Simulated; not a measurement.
# Al2Ca3N2, a composed functional: a self-consistent calculation at fixed positions

Program: an electronic-structure code (development build), plane waves with its own PAW datasets. The cell is a known structure type with other elements put in, then strained and with its atoms displaced. It was generated, and needn't be a real material.

## Input

Lengths are in Å, energies in eV and positions fractional. Keys for the starting density, mixing and convergence are left out.

```yaml
crystal:
  lattice:
    - [0.090938, 0.080281, 4.484793]
    - [3.957178, 0.103972, 0.079491]
    - [2.170178, 8.798379, -2.04265]
  atoms:
    - { symbol: Al, position: [0.416166, 0.062515, 0.860921] }
    - { symbol: Al, position: [0.610209, 0.913114, 0.126302] }
    - { symbol: Ca, position: [0.214476, 0.784226, 0.365141] }
    - { symbol: Ca, position: [0.804191, 0.182181, 0.631222] }
    - { symbol: Ca, position: [0.018658, 0.500835, 0.987699] }
    - { symbol: "N", position: [0.401107, 0.644685, 0.717106] }
    - { symbol: "N", position: [0.653067, 0.367641, 0.283977] }
kpoints:
  mp_grid: { grid: [4, 5, 2], shift: [0.5, 0.5, 0.0] }
magnetization:
  spin_polarized: false
scf:
  occupations: { method: fermi_dirac }
  lower_state_search: "off"
hamiltonian:
  pseudopotentials: { kind: paw }
  xc: { exchange: r2scan, correlation: pbesol }
basis:
  ecutwfc: 500
```

## Result

- Free energy: -7331.3939 eV per cell, -1047.3420 eV per atom (its zero depends on the PAW datasets)
- Energy extrapolated to zero smearing: -7331.3462 eV per cell
- Valence electrons: 46
- k-points at the start of the run: 20
- Spin: not polarised

Electrons near each atom are the smooth valence density's integral over a sphere (radii in Å: Al 1.40, Ca 1.40, N 1.02). The spheres may overlap, only waves up to 11 Å⁻¹ are summed, and the values aren't ionic charges.

| Atom | Electrons |
|---|---|
| Al 1 | 2.11 |
| Al 2 | 2.07 |
| Ca 3 | 8.31 |
| Ca 4 | 8.34 |
| Ca 5 | 8.44 |
| N 6 | 4.51 |
| N 7 | 4.49 |

Long-wave Fourier components of the smooth valence density, as its integral over the cell times exp(-iG·r), in electrons:

| h k l | d, Å | Re | Im |
|---|---|---|---|
| 0 0 1 | 8.773 | -1.62 | 0.71 |
| 0 0 2 | 4.387 | -2.56 | 1.14 |
| 1 0 0 | 4.377 | 3.04 | 0.13 |
| 1 0 -1 | 4.305 | 7.40 | -0.85 |
| 0 1 1 | 3.898 | -2.86 | 0.79 |
| 0 1 0 | 3.812 | -5.54 | 0.81 |
| 1 0 1 | 3.617 | 1.47 | -0.88 |
| 1 0 -2 | 3.499 | 0.20 | -1.75 |
| 0 1 2 | 3.356 | -10.1 | -2.63 |
| 0 1 -1 | 3.197 | -9.36 | -0.77 |
| 1 1 0 | 3.022 | 11.7 | -0.29 |
| 0 0 3 | 2.924 | 17.7 | 1.46 |
| 1 1 1 | 2.914 | -14.5 | -0.03 |
| 1 -1 -1 | 2.908 | 11.2 | -1.57 |

This state isn't known to be the ground state.
